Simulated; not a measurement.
# NaRhRb2F6, r2SCAN: a self-consistent calculation at fixed positions

Program: an electronic-structure code (development build), plane waves with its own PAW datasets. The cell is strained, with displaced atoms. It was generated, and needn't be a real material.

## Input

Lengths are in Å, energies in eV and positions fractional. Keys for the starting density, mixing and convergence are left out.

```yaml
crystal:
  lattice:
    - [-0.005687, 4.469829, 4.269106]
    - [4.424808, -0.086431, 4.349849]
    - [4.310843, 4.436608, 0.027534]
  atoms:
    - { symbol: Na, position: [0.512971, 0.521321, 0.481488] }
    - { symbol: Rh, position: [0.014359, 0.996227, 0.00274] }
    - { symbol: Rb, position: [0.252642, 0.239161, 0.252259] }
    - { symbol: Rb, position: [0.760935, 0.729868, 0.753659] }
    - { symbol: F, position: [0.738213, 0.241043, 0.253664] }
    - { symbol: F, position: [0.242352, 0.73623, 0.257102] }
    - { symbol: F, position: [0.245638, 0.762092, 0.750469] }
    - { symbol: F, position: [0.770132, 0.252492, 0.746582] }
    - { symbol: F, position: [0.255667, 0.238267, 0.740226] }
    - { symbol: F, position: [0.760513, 0.763173, 0.229443] }
kpoints:
  mp_grid: { grid: [4, 4, 4], shift: [0.0, 0.5, 0.0] }
magnetization:
  spin_polarized: false
scf:
  occupations: { method: fermi_dirac }
  lower_state_search: "off"
hamiltonian:
  pseudopotentials: { kind: paw }
  xc: r2scan
basis:
  ecutwfc: 500
```

## Result

- Free energy: -19326.2668 eV per cell, -1932.6267 eV per atom (its zero depends on the PAW datasets)
- Energy extrapolated to zero smearing: -19326.2665 eV per cell
- Valence electrons: 86
- k-points at the start of the run: 32
- Spin: not polarised

Electrons near each atom are the smooth valence density's integral over a sphere (radii in Å: Na 1.40, Rh 1.40, Rb 1.40, F 0.96). The spheres may overlap, only waves up to 11 Å⁻¹ are summed, and the values aren't ionic charges.

| Atom | Electrons |
|---|---|
| Na 1 | 8.50 |
| Rh 2 | 15.78 |
| Rb 3 | 7.45 |
| Rb 4 | 7.45 |
| F 5 | 6.67 |
| F 6 | 6.67 |
| F 7 | 6.68 |
| F 8 | 6.66 |
| F 9 | 6.69 |
| F 10 | 6.70 |

Long-wave Fourier components of the smooth valence density, as its integral over the cell times exp(-iG·r), in electrons:

| h k l | d, Å | Re | Im |
|---|---|---|---|
| 0 1 0 | 5.172 | 7.09 | 1.27 |
| 1 0 0 | 5.044 | 7.44 | -0.67 |
| 1 1 1 | 5.041 | 9.27 | -0.35 |
| 0 0 1 | 4.996 | 6.04 | -1.08 |
| 1 0 1 | 4.495 | 21.4 | 1.28 |
| 0 1 1 | 4.369 | 21.4 | 0.76 |
| 1 1 0 | 4.295 | 21.0 | -1.95 |
| 1 -1 0 | 3.175 | 15.2 | -2.51 |
| 0 1 -1 | 3.123 | 14.9 | 0.40 |
| 1 2 1 | 3.101 | 14.8 | -1.43 |
| 1 1 2 | 3.092 | 14.8 | 0.82 |
| 2 1 1 | 3.087 | 14.8 | -1.54 |
| 1 0 -1 | 3.025 | 14.5 | -1.69 |
| 1 -1 1 | 2.728 | 5.26 | -2.35 |

This state isn't known to be the ground state.
